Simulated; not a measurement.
# Se4Rb2Fe2, LDA +U: a self-consistent calculation at fixed positions

Program: an electronic-structure code (development build), plane waves with its own PAW datasets. The cell is a known structure type with other elements put in, then strained and with its atoms displaced. It was generated, and needn't be a real material.

## Input

Lengths are in Å, energies in eV and positions fractional. Keys for the starting density, mixing and convergence are left out.

```yaml
crystal:
  lattice:
    - [-0.003198, 5.927825, 0.001745]
    - [6.455487, -2.9674, -0.009179]
    - [3.626972, -0.003948, -6.766744]
  atoms:
    - { symbol: Se, position: [0.4791, 0.037135, 0.71978], spin: 0.0 }
    - { symbol: Se, position: [0.495236, 0.942941, 0.307616], spin: 0.0 }
    - { symbol: Rb, position: [0.170571, 0.358081, 0.325264], spin: 0.0 }
    - { symbol: Rb, position: [0.822246, 0.632405, 0.638428], spin: 0.0 }
    - { symbol: Fe, position: [0.27799, 0.061236, 0.961471], spin: 4.0 }
    - { symbol: Fe, position: [0.663972, 0.977424, 0.032431], spin: 4.0 }
    - { symbol: Se, position: [0.162151, 0.347465, 0.961887], spin: 0.0 }
    - { symbol: Se, position: [0.854691, 0.674117, 0.086166], spin: 0.0 }
kpoints:
  mp_grid: { grid: [4, 3, 3], shift: [0.0, 0.5, 0.5] }
magnetization:
  spin_polarized: true
scf:
  occupations: { method: fermi_dirac }
hamiltonian:
  pseudopotentials: { kind: paw }
  xc: lda
  hubbard:
    projectors: all-electron-ortho-atomic
    sites: [{ species: Fe, l: d, u_eff: 3.34 }]
    double_counting: amf
basis:
  ecutwfc: 420
```

## Result

- Free energy: -36717.0903 eV per cell, -4589.6363 eV per atom (its zero depends on the PAW datasets)
- Energy extrapolated to zero smearing: -36717.0358 eV per cell
- Valence electrons: 114
- k-points at the start of the run: 19
- Spin: collinear
- Total spin moment of the cell: about 2.1 μB

Electrons near each atom are the smooth valence density's integral over a sphere (radii in Å: Se 1.40, Rb 1.40, Fe 1.40). The spheres may overlap, only waves up to 11 Å⁻¹ are summed, and the values aren't ionic charges. The spin moments are the program's own, from other spheres that don't overlap.

| Atom | Electrons | Spin moment, μB |
|---|---|---|
| Se 1 | 14.96 | 0.01 |
| Se 2 | 14.99 | -0.02 |
| Rb 3 | 7.48 | 0.00 |
| Rb 4 | 7.43 | 0.00 |
| Fe 5 | 15.38 | 1.07 |
| Fe 6 | 15.38 | 0.88 |
| Se 7 | 14.94 | -0.05 |
| Se 8 | 14.83 | -0.02 |

Long-wave Fourier components of the smooth valence density, as the integral over the cell of the density times exp(-iG·r), in electrons:

| h k l | d, Å | Re | Im |
|---|---|---|---|
| 0 0 1 | 6.762 | 39.7 | -3.83 |
| 0 1 1 | 5.957 | 21.2 | -2.59 |
| 0 1 0 | 5.684 | 30.7 | -0.91 |
| 1 -1 0 | 5.258 | -12.4 | -1.11 |
| 1 0 0 | 5.255 | -15.6 | -4.75 |
| 1 -1 -1 | 4.678 | -2.85 | 2.11 |
| 1 0 1 | 4.673 | 15.0 | -7.03 |
| 0 1 2 | 3.803 | 16.1 | 0.98 |
| 1 0 -1 | 3.769 | 2.09 | -1.29 |
| 1 -1 1 | 3.769 | 24.2 | 0.60 |
| 0 1 -1 | 3.593 | -0.54 | -7.44 |
| 1 -2 -1 | 3.473 | -24.4 | -7.37 |
| 1 1 1 | 3.469 | -22.3 | 6.17 |
| 0 0 2 | 3.381 | 14.2 | -1.47 |

This state isn't known to be the ground state.
